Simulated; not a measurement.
# CdTe, a composed functional: a self-consistent calculation at fixed positions

Program: an electronic-structure code (development build), plane waves with its own PAW datasets. The cell is a known structure type with other elements put in, then strained and with its atoms displaced. It was generated, and needn't be a real material.

## Input

Lengths are in Å, energies in eV and positions fractional. Keys for the starting density, mixing and convergence are left out.

```yaml
crystal:
  lattice:
    - [0.011892, 3.190477, 3.216909]
    - [3.202522, 0.003526, 3.225275]
    - [3.194438, 3.190759, 0.01161]
  atoms:
    - { symbol: Cd, position: [0.052915, 0.990177, 0.959255] }
    - { symbol: Te, position: [0.217191, 0.179827, 0.34325] }
kpoints:
  mp_grid: { grid: [5, 5, 5], shift: [0.5, 0.0, 0.0] }
magnetization:
  spin_polarized: false
scf:
  occupations: { method: fermi_dirac, width: 0.0227 }
  lower_state_search: "off"
hamiltonian:
  pseudopotentials: { kind: paw }
  xc: { exchange: rpbe, correlation: pbe }
basis:
  ecutwfc: 420
```

## Result

- Free energy: -15251.0625 eV per cell, -7625.5313 eV per atom (its zero depends on the PAW datasets)
- Energy extrapolated to zero smearing: -15251.0625 eV per cell
- Valence electrons: 36
- k-points at the start of the run: 63
- Spin: not polarised

Electrons near each atom are the smooth valence density's integral over a sphere (radii in Å: Cd 1.40, Te 1.40). The spheres may overlap, only waves up to 11 Å⁻¹ are summed, and the values aren't ionic charges.

| Atom | Electrons |
|---|---|
| Cd 1 | 18.96 |
| Te 2 | 14.39 |

Long-wave Fourier components of the smooth valence density, as its integral over the cell times exp(-iG·r), in electrons:

| h k l | d, Å | Re | Im |
|---|---|---|---|
| 1 1 1 | 3.704 | 14.5 | 10.9 |
| 0 1 0 | 3.699 | 19.8 | -9.07 |
| 0 0 1 | 3.686 | 8.46 | -5.41 |
| 1 0 0 | 3.686 | 16.5 | -15.7 |
| 1 1 0 | 3.215 | 5.56 | -9.79 |
| 0 1 1 | 3.192 | 3.45 | 5.82 |
| 1 0 1 | 3.189 | 4.72 | 2.63 |
| 1 2 1 | 2.272 | 16.8 | 3.85 |
| 2 1 1 | 2.265 | 16.8 | -1.80 |
| 0 1 -1 | 2.263 | 14.0 | 3.84 |
| 1 0 -1 | 2.258 | 13.7 | -1.00 |
| 1 1 2 | 2.257 | 16.3 | -0.90 |
| 1 -1 0 | 2.255 | 16.6 | -5.70 |
| 2 2 1 | 1.940 | 12.2 | -6.87 |

This state isn't known to be the ground state.
